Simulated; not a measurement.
# Mn8Ti4Sr4H4I4, r2SCAN: a self-consistent calculation at fixed positions

Program: an electronic-structure code (development build), plane waves with its own PAW datasets. The cell is a stack of two films. It was generated, and needn't be a real material.

## Input

Lengths are in Å, energies in eV and positions fractional. Keys for the starting density, mixing and convergence are left out.

```yaml
crystal:
  lattice:
    - [8.410752, 0.068045, 0.244181]
    - [-0.038216, -4.609577, 0.054583]
    - [0.401766, -0.159909, 12.606715]
  atoms:
    - { symbol: Mn, position: [0.815766, 0.208342, 0.096557] }
    - { symbol: Mn, position: [0.324354, 0.277893, 0.207292] }
    - { symbol: Mn, position: [0.819158, 0.510122, 0.275995] }
    - { symbol: Mn, position: [0.311341, 0.801289, 0.204527] }
    - { symbol: Mn, position: [0.809232, 0.753681, 0.099046] }
    - { symbol: Mn, position: [0.32929, 0.494615, 0.051692] }
    - { symbol: Mn, position: [0.565761, 0.546823, 0.162592] }
    - { symbol: Mn, position: [0.071626, 0.464174, 0.161815] }
    - { symbol: Ti, position: [0.990509, 0.023649, 0.256671] }
    - { symbol: Ti, position: [0.496049, 0.032517, 0.03711] }
    - { symbol: Ti, position: [0.627632, 0.009015, 0.249782] }
    - { symbol: Ti, position: [0.149314, 0.011875, 0.044819] }
    - { symbol: Sr, position: [0.922825, 0.072043, 0.431696] }
    - { symbol: Sr, position: [0.88994, 0.081359, 0.738892] }
    - { symbol: Sr, position: [0.506886, 0.635724, 0.57192] }
    - { symbol: Sr, position: [0.502583, 0.604246, 0.901932] }
    - { symbol: H, position: [0.711321, 0.590373, 0.41352] }
    - { symbol: H, position: [0.712808, 0.517124, 0.731108] }
    - { symbol: H, position: [0.682753, 0.090864, 0.592881] }
    - { symbol: H, position: [0.700428, 0.094359, 0.908768] }
    - { symbol: I, position: [0.417521, 0.078404, 0.419305] }
    - { symbol: I, position: [0.407311, 0.056704, 0.738024] }
    - { symbol: I, position: [0.976757, 0.563755, 0.580144] }
    - { symbol: I, position: [0.991293, 0.583609, 0.912677] }
kpoints:
  mp_grid: { grid: [2, 4, 2], shift: [0.5, 0.0, 0.5] }
magnetization:
  spin_polarized: false
scf:
  occupations: { method: fermi_dirac }
  lower_state_search: "off"
hamiltonian:
  pseudopotentials: { kind: paw }
  xc: r2scan
basis:
  ecutwfc: 500
```

## Result

- Free energy: -85640.7302 eV per cell, -3568.3638 eV per atom (its zero depends on the PAW datasets)
- Energy extrapolated to zero smearing: -85640.3851 eV per cell
- Valence electrons: 280
- k-points at the start of the run: 8
- Spin: not polarised

Electrons near each atom are the smooth valence density's integral over a sphere (radii in Å: Mn 1.40, Ti 1.40, Sr 1.40, H 0.66, I 1.40). The spheres may overlap, only waves up to 11 Å⁻¹ are summed, and the values aren't ionic charges.

| Atom | Electrons |
|---|---|
| Mn 1 | 14.84 |
| Mn 2 | 15.08 |
| Mn 3 | 14.59 |
| Mn 4 | 14.86 |
| Mn 5 | 14.95 |
| Mn 6 | 15.16 |
| Mn 7 | 14.87 |
| Mn 8 | 14.78 |
| Ti 9 | 11.23 |
| Ti 10 | 10.91 |
| Ti 11 | 10.94 |
| Ti 12 | 10.78 |
| Sr 13 | 8.33 |
| Sr 14 | 8.02 |
| Sr 15 | 8.05 |
| Sr 16 | 8.31 |
| H 17 | 0.61 |
| H 18 | 0.62 |
| H 19 | 0.62 |
| H 20 | 0.60 |
| I 21 | 15.22 |
| I 22 | 15.22 |
| I 23 | 15.26 |
| I 24 | 15.13 |

Long-wave Fourier components of the smooth valence density, as its integral over the cell times exp(-iG·r), in electrons:

| h k l | d, Å | Re | Im |
|---|---|---|---|
| 0 0 1 | 12.587 | 53.9 | -76.9 |
| 1 0 0 | 8.398 | -2.90 | 0.52 |
| 1 0 1 | 7.192 | 1.75 | -5.53 |
| 1 0 -1 | 6.796 | -2.91 | -9.66 |
| 0 0 2 | 6.293 | -18.3 | -60.3 |
| 1 0 2 | 5.191 | 4.02 | -4.03 |
| 1 0 -2 | 4.895 | 7.85 | -2.38 |
| 0 1 0 | 4.608 | -4.63 | 0.07 |
| 0 1 1 | 4.363 | -24.5 | 9.52 |
| 0 1 -1 | 4.292 | -9.72 | 2.06 |
| 2 0 0 | 4.199 | 33.6 | 57.3 |
| 0 0 3 | 4.196 | -25.5 | -2.93 |
| 1 -1 0 | 4.070 | -15.6 | -10.5 |
| 2 0 1 | 4.058 | -15.7 | 23.8 |

This state isn't known to be the ground state.
